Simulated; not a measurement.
# K2HF6Mo, PBE +U: a self-consistent calculation at fixed positions

Program: an electronic-structure code (development build), plane waves with its own PAW datasets. The cell is a known structure type with other elements put in, at an estimated volume. It was generated, and needn't be a real material.

## Input

Lengths are in Å, energies in eV and positions fractional. Keys for the starting density, mixing and convergence are left out.

```yaml
crystal:
  lattice:
    - [0.0, 4.134017, 4.134017]
    - [4.134017, 0.0, 4.134017]
    - [4.134017, 4.134017, 0.0]
  atoms:
    - { symbol: K, position: [0.25, 0.25, 0.25] }
    - { symbol: K, position: [0.75, 0.75, 0.75] }
    - { symbol: H, position: [0.5, 0.5, 0.5] }
    - { symbol: F, position: [0.76, 0.24, 0.24] }
    - { symbol: F, position: [0.24, 0.76, 0.24] }
    - { symbol: F, position: [0.24, 0.76, 0.76] }
    - { symbol: F, position: [0.76, 0.24, 0.76] }
    - { symbol: F, position: [0.24, 0.24, 0.76] }
    - { symbol: F, position: [0.76, 0.76, 0.24] }
    - { symbol: Mo, position: [0.0, 0.0, 0.0] }
kpoints:
  mp_grid: { grid: [4, 4, 4], shift: [0.0, 0.0, 0.0] }
magnetization:
  spin_polarized: true
scf:
  occupations: { method: fermi_dirac }
hamiltonian:
  pseudopotentials: { kind: paw }
  xc: pbe
  hubbard:
    projectors: all-electron-ortho-atomic
    sites:
      - { species: Mo, l: d, u_eff: 1.72 }
      - { species: F, l: p, u_eff: 0.0 }
    v: [{ species: [Mo, F], l: [d, p], v: 0.58, r_cut: 2.381 }]
basis:
  ecutwfc: 420
```

## Result

- Free energy: -12901.4293 eV per cell, -1290.1429 eV per atom (its zero depends on the PAW datasets)
- Energy extrapolated to zero smearing: -12901.4059 eV per cell
- Valence electrons: 75
- k-points at the start of the run: 36 (the crystal's symmetry wasn't imposed)
- Spin: collinear
- Total spin moment of the cell: about 3.0 μB

Electrons near each atom are the smooth valence density's integral over a sphere (radii in Å: K 1.40, H 0.66, F 0.96, Mo 1.40). The spheres may overlap, only waves up to 11 Å⁻¹ are summed, and the values aren't ionic charges. The spin moments are the program's own, from other spheres that don't overlap.

| Atom | Electrons | Spin moment, μB |
|---|---|---|
| K 1 | 7.82 | 0.00 |
| K 2 | 7.82 | 0.00 |
| H 3 | 0.46 | 0.64 |
| F 4 | 6.71 | 0.05 |
| F 5 | 6.71 | 0.05 |
| F 6 | 6.71 | 0.05 |
| F 7 | 6.71 | 0.05 |
| F 8 | 6.71 | 0.05 |
| F 9 | 6.71 | 0.05 |
| Mo 10 | 13.09 | 1.15 |

Long-wave Fourier components of the smooth valence density, as its integral over the cell times exp(-iG·r), in electrons:

| h k l | d, Å | Re | Im |
|---|---|---|---|
| 0 0 1 | 4.774 | 12.1 | 0.00 |
| 0 1 0 | 4.774 | 12.0 | 0.00 |
| 1 0 0 | 4.774 | 12.0 | 0.00 |
| 1 1 1 | 4.774 | 12.0 | 0.00 |
| 0 1 1 | 4.134 | 10.3 | 0.00 |
| 1 0 1 | 4.134 | 10.3 | 0.00 |
| 1 1 0 | 4.134 | 10.3 | 0.00 |
| 0 1 -1 | 2.923 | 7.24 | 0.00 |
| 1 0 -1 | 2.923 | 7.24 | 0.00 |
| 1 1 2 | 2.923 | 7.24 | 0.00 |
| 1 2 1 | 2.923 | 7.09 | 0.00 |
| 1 -1 0 | 2.923 | 7.09 | 0.00 |
| 2 1 1 | 2.923 | 7.09 | 0.00 |
| 0 1 2 | 2.493 | 5.17 | 0.00 |

This state isn't known to be the ground state.
